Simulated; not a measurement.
# ZrN6, r2SCAN: a self-consistent calculation at fixed positions

Program: an electronic-structure code (development build), plane waves with its own PAW datasets. The system is an isolated atom, molecule or cluster in a periodic box.

## Input

Lengths are in Å, energies in eV and positions fractional. Keys for the starting density, mixing and convergence are left out.

```yaml
crystal:
  lattice:
    - [11.94283, 0.0, 0.0]
    - [0.0, 11.94283, 0.0]
    - [0.0, 0.0, 11.94283]
  atoms:
    - { symbol: Zr, position: [0.5, 0.5, 0.5] }
    - { symbol: "N", position: [0.669965072, 0.5, 0.5] }
    - { symbol: "N", position: [0.5, 0.669965072, 0.5] }
    - { symbol: "N", position: [0.330034928, 0.5, 0.5] }
    - { symbol: "N", position: [0.5, 0.330034928, 0.5] }
    - { symbol: "N", position: [0.5, 0.5, 0.669965072] }
    - { symbol: "N", position: [0.5, 0.5, 0.330034928] }
kpoints:
  mp_grid: { grid: [1, 1, 1], shift: [0.0, 0.0, 0.0] }
magnetization:
  spin_polarized: false
scf:
  occupations: { method: fermi_dirac, width: 0.0199 }
  lower_state_search: "off"
hamiltonian:
  pseudopotentials: { kind: paw }
  xc: r2scan
basis:
  ecutwfc: 500
```

## Result

- Free energy: -6473.4185 eV per cell, -924.7741 eV per atom (its zero depends on the PAW datasets)
- Energy extrapolated to zero smearing: -6473.3805 eV per cell
- Valence electrons: 42
- k-points at the start of the run: 1
- Spin: not polarised

Electrons near each atom are the smooth valence density's integral over a sphere (radii in Å: Zr 1.40, N 1.02). The spheres may overlap, only waves up to 11 Å⁻¹ are summed, and the values aren't ionic charges.

| Atom | Electrons |
|---|---|
| Zr 1 | 11.10 |
| N 2 | 4.25 |
| N 3 | 4.25 |
| N 4 | 4.25 |
| N 5 | 4.25 |
| N 6 | 4.25 |
| N 7 | 4.25 |

Long-wave Fourier components of the smooth valence density, as its integral over the cell times exp(-iG·r), in electrons:

| h k l | d, Å | Re | Im |
|---|---|---|---|
| 0 0 1 | 11.943 | -35.4 | 0.00 |
| 0 1 0 | 11.943 | -35.4 | 0.00 |
| 1 0 0 | 11.943 | -35.4 | 0.00 |
| 0 1 1 | 8.445 | 29.2 | 0.00 |
| 0 1 -1 | 8.445 | 29.2 | 0.00 |
| 1 0 1 | 8.445 | 29.2 | 0.00 |
| 1 0 -1 | 8.445 | 29.2 | 0.00 |
| 1 1 0 | 8.445 | 29.2 | 0.00 |
| 1 -1 0 | 8.445 | 29.2 | 0.00 |
| 1 1 1 | 6.895 | -23.4 | 0.00 |
| 1 1 -1 | 6.895 | -23.4 | 0.00 |
| 1 -1 1 | 6.895 | -23.4 | 0.00 |
| 1 -1 -1 | 6.895 | -23.4 | 0.00 |
| 0 0 2 | 5.971 | 22.6 | 0.00 |

This state isn't known to be the ground state.
